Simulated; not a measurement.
# O2Pa2Br6, r2SCAN: a self-consistent calculation at fixed positions

Program: an electronic-structure code (development build), plane waves with its own PAW datasets. The cell matches entry 2106490 of the Crystallography Open Database, at 1.004 times its volume per atom.

## Input

Lengths are in Å, energies in eV and positions fractional. Keys for the starting density, mixing and convergence are left out.

```yaml
crystal:
  lattice:
    - [8.4680302, 1.93836822, 0.0]
    - [8.4680302, -1.93836822, 0.0]
    - [3.75285312, 0.0, -8.5614284]
  atoms:
    - { symbol: O, position: [0.731, 0.731, 0.579] }
    - { symbol: O, position: [0.269, 0.269, 0.421] }
    - { symbol: Pa, position: [0.196, 0.196, 0.6849] }
    - { symbol: Pa, position: [0.804, 0.804, 0.3151] }
    - { symbol: Br, position: [0.33, 0.33, 0.7505] }
    - { symbol: Br, position: [0.67, 0.67, 0.2495] }
    - { symbol: Br, position: [0.6169, 0.6169, 0.9341] }
    - { symbol: Br, position: [0.3831, 0.3831, 0.0659] }
    - { symbol: Br, position: [0.0479, 0.0479, 0.6497] }
    - { symbol: Br, position: [0.9521, 0.9521, 0.3503] }
kpoints:
  mp_grid: { grid: [5, 5, 2], shift: [0.5, 0.5, 0.0] }
magnetization:
  spin_polarized: false
scf:
  occupations: { method: gaussian, width: 0.1435 }
  lower_state_search: "off"
hamiltonian:
  pseudopotentials: { kind: paw }
  xc: r2scan
basis:
  ecutwfc: 500
```

## Result

- Free energy: -45226.7977 eV per cell, -4522.6798 eV per atom (its zero depends on the PAW datasets)
- Energy extrapolated to zero smearing: -45226.7977 eV per cell
- Valence electrons: 80
- k-points at the start of the run: 18
- Spin: not polarised

Electrons near each atom are the smooth valence density's integral over a sphere (radii in Å: O 0.95, Pa 1.40, Br 1.40). The spheres may overlap, only waves up to 11 Å⁻¹ are summed, and the values aren't ionic charges.

| Atom | Electrons |
|---|---|
| O 1 | 5.86 |
| O 2 | 5.86 |
| Pa 3 | 9.84 |
| Pa 4 | 9.84 |
| Br 5 | 6.16 |
| Br 6 | 6.16 |
| Br 7 | 6.13 |
| Br 8 | 6.13 |
| Br 9 | 6.12 |
| Br 10 | 6.12 |

Long-wave Fourier components of the smooth valence density, as its integral over the cell times exp(-iG·r), in electrons:

| h k l | d, Å | Re | Im |
|---|---|---|---|
| 0 0 1 | 8.561 | -15.0 | 0.00 |
| 1 1 0 | 7.756 | -23.1 | 0.00 |
| 1 1 1 | 7.418 | 25.1 | 0.00 |
| 1 1 -1 | 4.859 | -0.58 | 0.00 |
| 1 1 2 | 4.612 | -1.40 | 0.00 |
| 0 0 2 | 4.281 | -10.2 | 0.00 |
| 2 2 1 | 4.227 | -18.7 | 0.00 |
| 2 2 0 | 3.878 | 3.32 | 0.00 |
| 0 1 0 | 3.761 | 0.94 | 0.00 |
| 1 0 0 | 3.761 | 0.94 | 0.00 |
| 2 2 2 | 3.709 | 7.24 | 0.00 |
| 0 1 1 | 3.574 | 2.23 | 0.00 |
| 1 0 1 | 3.574 | 2.23 | 0.00 |
| 0 1 -1 | 3.326 | -19.6 | 0.00 |

This state isn't known to be the ground state.
